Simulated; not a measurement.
# Zn2GaCuSeS3, PBE: a self-consistent calculation at fixed positions

Program: an electronic-structure code (development build), plane waves with its own PAW datasets. The cell is a crystal's, with a point defect. It was generated, and needn't be a real material.

## Input

Lengths are in Å, energies in eV and positions fractional. Keys for the starting density, mixing and convergence are left out.

```yaml
crystal:
  lattice:
    - [-0.026943, 5.358214, -0.03022]
    - [5.386603, -0.026943, -0.033039]
    - [2.712444, 2.695467, -5.325696]
  atoms:
    - { symbol: Zn, position: [0.730631, 0.215054, 0.535469] }
    - { symbol: Zn, position: [0.238664, 0.782936, 0.507162] }
    - { symbol: Ga, position: [0.007724, 0.984945, 0.029725] }
    - { symbol: Cu, position: [0.517257, 0.477728, 0.97594] }
    - { symbol: Se, position: [0.640478, 0.672292, 0.218819] }
    - { symbol: S, position: [0.402285, 0.875494, 0.722878] }
    - { symbol: S, position: [0.158943, 0.153735, 0.235092] }
    - { symbol: S, position: [0.902168, 0.433181, 0.749938] }
kpoints:
  mp_grid: { grid: [4, 4, 4], shift: [0.0, 0.5, 0.0] }
magnetization:
  spin_polarized: false
scf:
  occupations: { method: fermi_dirac }
  lower_state_search: "off"
hamiltonian:
  pseudopotentials: { kind: paw }
  xc: pbe
basis:
  ecutwfc: 420
```

## Result

- Free energy: -25224.6729 eV per cell, -3153.0841 eV per atom (its zero depends on the PAW datasets)
- Energy extrapolated to zero smearing: -25224.6729 eV per cell
- Valence electrons: 90
- k-points at the start of the run: 32
- Spin: not polarised

Electrons near each atom are the smooth valence density's integral over a sphere (radii in Å: Zn 1.40, Ga 1.40, Cu 1.40, Se 1.40, S 1.32). The spheres may overlap, only waves up to 11 Å⁻¹ are summed, and the values aren't ionic charges.

| Atom | Electrons |
|---|---|
| Zn 1 | 11.45 |
| Zn 2 | 11.95 |
| Ga 3 | 12.35 |
| Cu 4 | 19.12 |
| Se 5 | 15.36 |
| S 6 | 5.66 |
| S 7 | 5.62 |
| S 8 | 5.65 |

Long-wave Fourier components of the smooth valence density, as its integral over the cell times exp(-iG·r), in electrons:

| h k l | d, Å | Re | Im |
|---|---|---|---|
| 0 0 1 | 5.293 | 9.84 | -5.80 |
| 0 1 1 | 4.825 | -2.46 | -1.31 |
| 1 0 1 | 4.803 | -1.85 | 5.09 |
| 0 1 0 | 4.777 | -6.40 | 8.38 |
| 1 0 0 | 4.759 | -12.7 | 8.07 |
| 1 -1 0 | 3.818 | 15.7 | -4.78 |
| 1 1 1 | 3.779 | -1.80 | 3.73 |
| 1 1 2 | 3.100 | 41.1 | 18.2 |
| 1 -1 -1 | 3.098 | 40.1 | 17.7 |
| 1 -1 1 | 3.095 | 44.8 | -23.7 |
| 1 1 0 | 3.052 | 32.9 | -15.2 |
| 0 1 2 | 2.969 | 3.79 | -15.2 |
| 1 0 2 | 2.963 | 3.56 | -9.50 |
| 0 1 -1 | 2.935 | -18.5 | 0.34 |

This state isn't known to be the ground state.
